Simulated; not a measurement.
# Tl3Tb, PBE: a self-consistent calculation at fixed positions

Program: an electronic-structure code (development build), plane waves with its own PAW datasets. The cell is a known structure type with other elements put in, at an estimated volume. It was generated, and needn't be a real material.

## Input

Lengths are in Å, energies in eV and positions fractional. Keys for the starting density, mixing and convergence are left out.

```yaml
crystal:
  lattice:
    - [4.739071, 0.0, 0.0]
    - [0.0, 4.739071, 0.0]
    - [0.0, 0.0, 4.739071]
  atoms:
    - { symbol: Tl, position: [0.0, 0.5, 0.5] }
    - { symbol: Tl, position: [0.5, 0.0, 0.5] }
    - { symbol: Tl, position: [0.5, 0.5, 0.0] }
    - { symbol: Tb, position: [0.0, 0.0, 0.0] }
kpoints:
  mp_grid: { grid: [4, 4, 4], shift: [0.0, 0.0, 0.0] }
magnetization:
  spin_polarized: false
scf:
  occupations: { method: fermi_dirac, width: 0.0199 }
  lower_state_search: "off"
hamiltonian:
  pseudopotentials: { kind: paw }
  xc: pbe
basis:
  ecutwfc: 420
```

## Result

- Free energy: -44271.7506 eV per cell, -11067.9376 eV per atom (its zero depends on the PAW datasets)
- Energy extrapolated to zero smearing: -44271.7133 eV per cell
- Valence electrons: 58
- k-points at the start of the run: 10
- Spin: not polarised

Electrons near each atom are the smooth valence density's integral over a sphere (radii in Å: Tl 1.40, Tb 1.40). The spheres may overlap, only waves up to 11 Å⁻¹ are summed, and the values aren't ionic charges.

| Atom | Electrons |
|---|---|
| Tl 1 | 11.34 |
| Tl 2 | 11.34 |
| Tl 3 | 11.34 |
| Tb 4 | 16.85 |

Long-wave Fourier components of the smooth valence density, as its integral over the cell times exp(-iG·r), in electrons:

| h k l | d, Å | Re | Im |
|---|---|---|---|
| 0 0 1 | 4.739 | 5.26 | 0.00 |
| 0 1 0 | 4.739 | 5.26 | 0.00 |
| 1 0 0 | 4.739 | 5.26 | 0.00 |
| 0 1 1 | 3.351 | 4.80 | 0.00 |
| 0 1 -1 | 3.351 | 4.80 | 0.00 |
| 1 0 1 | 3.351 | 4.80 | 0.00 |
| 1 0 -1 | 3.351 | 4.80 | 0.00 |
| 1 1 0 | 3.351 | 4.80 | 0.00 |
| 1 -1 0 | 3.351 | 4.80 | 0.00 |
| 1 1 1 | 2.736 | 29.4 | 0.00 |
| 1 1 -1 | 2.736 | 29.4 | 0.00 |
| 1 -1 1 | 2.736 | 29.4 | 0.00 |
| 1 -1 -1 | 2.736 | 29.4 | 0.00 |
| 0 0 2 | 2.369 | 24.7 | 0.00 |

A later search on this cell and these settings reached a state 16 meV per atom lower, so the state above isn't the ground state.
